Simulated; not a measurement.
# Au2InLu, PBE: a self-consistent calculation at fixed positions

Program: an electronic-structure code (development build), plane waves with its own PAW datasets. The cell is strained, with displaced atoms. It was generated, and needn't be a real material.

## Input

Lengths are in Å, energies in eV and positions fractional. Keys for the starting density, mixing and convergence are left out.

```yaml
crystal:
  lattice:
    - [-0.060104, 3.332383, 3.402563]
    - [3.270321, 0.056927, 3.285531]
    - [3.314246, 3.259277, 0.013002]
  atoms:
    - { symbol: Au, position: [0.209833, 0.218163, 0.346553] }
    - { symbol: Au, position: [0.776413, 0.688924, 0.742795] }
    - { symbol: In, position: [0.979099, 0.935296, 0.073633] }
    - { symbol: Lu, position: [0.489108, 0.543867, 0.445097] }
kpoints:
  mp_grid: { grid: [5, 5, 5], shift: [0.5, 0.5, 0.0] }
magnetization:
  spin_polarized: false
scf:
  occupations: { method: fermi_dirac }
  lower_state_search: "off"
hamiltonian:
  pseudopotentials: { kind: paw }
  xc: pbe
basis:
  ecutwfc: 420
```

## Result

- Free energy: -46629.7293 eV per cell, -11657.4323 eV per atom (its zero depends on the PAW datasets)
- Energy extrapolated to zero smearing: -46629.7042 eV per cell
- Valence electrons: 76
- k-points at the start of the run: 63
- Spin: not polarised

Electrons near each atom are the smooth valence density's integral over a sphere (radii in Å: Au 1.40, In 1.40, Lu 1.40). The spheres may overlap, only waves up to 11 Å⁻¹ are summed, and the values aren't ionic charges.

| Atom | Electrons |
|---|---|
| Au 1 | 18.14 |
| Au 2 | 18.13 |
| In 3 | 11.78 |
| Lu 4 | 23.23 |

Long-wave Fourier components of the smooth valence density, as its integral over the cell times exp(-iG·r), in electrons:

| h k l | d, Å | Re | Im |
|---|---|---|---|
| 1 0 0 | 3.916 | -4.61 | 0.11 |
| 1 1 1 | 3.824 | -4.44 | -1.68 |
| 0 0 1 | 3.802 | -18.7 | -8.16 |
| 0 1 0 | 3.737 | -12.7 | 8.08 |
| 1 1 0 | 3.334 | 0.97 | -7.91 |
| 0 1 1 | 3.321 | 3.08 | 0.54 |
| 1 0 1 | 3.265 | -0.10 | 10.5 |
| 1 0 -1 | 2.390 | 34.0 | 4.34 |
| 2 1 1 | 2.380 | 38.2 | 5.97 |
| 1 -1 0 | 2.333 | 35.5 | -0.91 |
| 1 1 2 | 2.324 | 32.8 | 1.09 |
| 1 2 1 | 2.317 | 35.1 | 6.40 |
| 0 1 -1 | 2.288 | 29.3 | 5.14 |
| 2 1 0 | 2.047 | -13.2 | 3.11 |

This state isn't known to be the ground state.
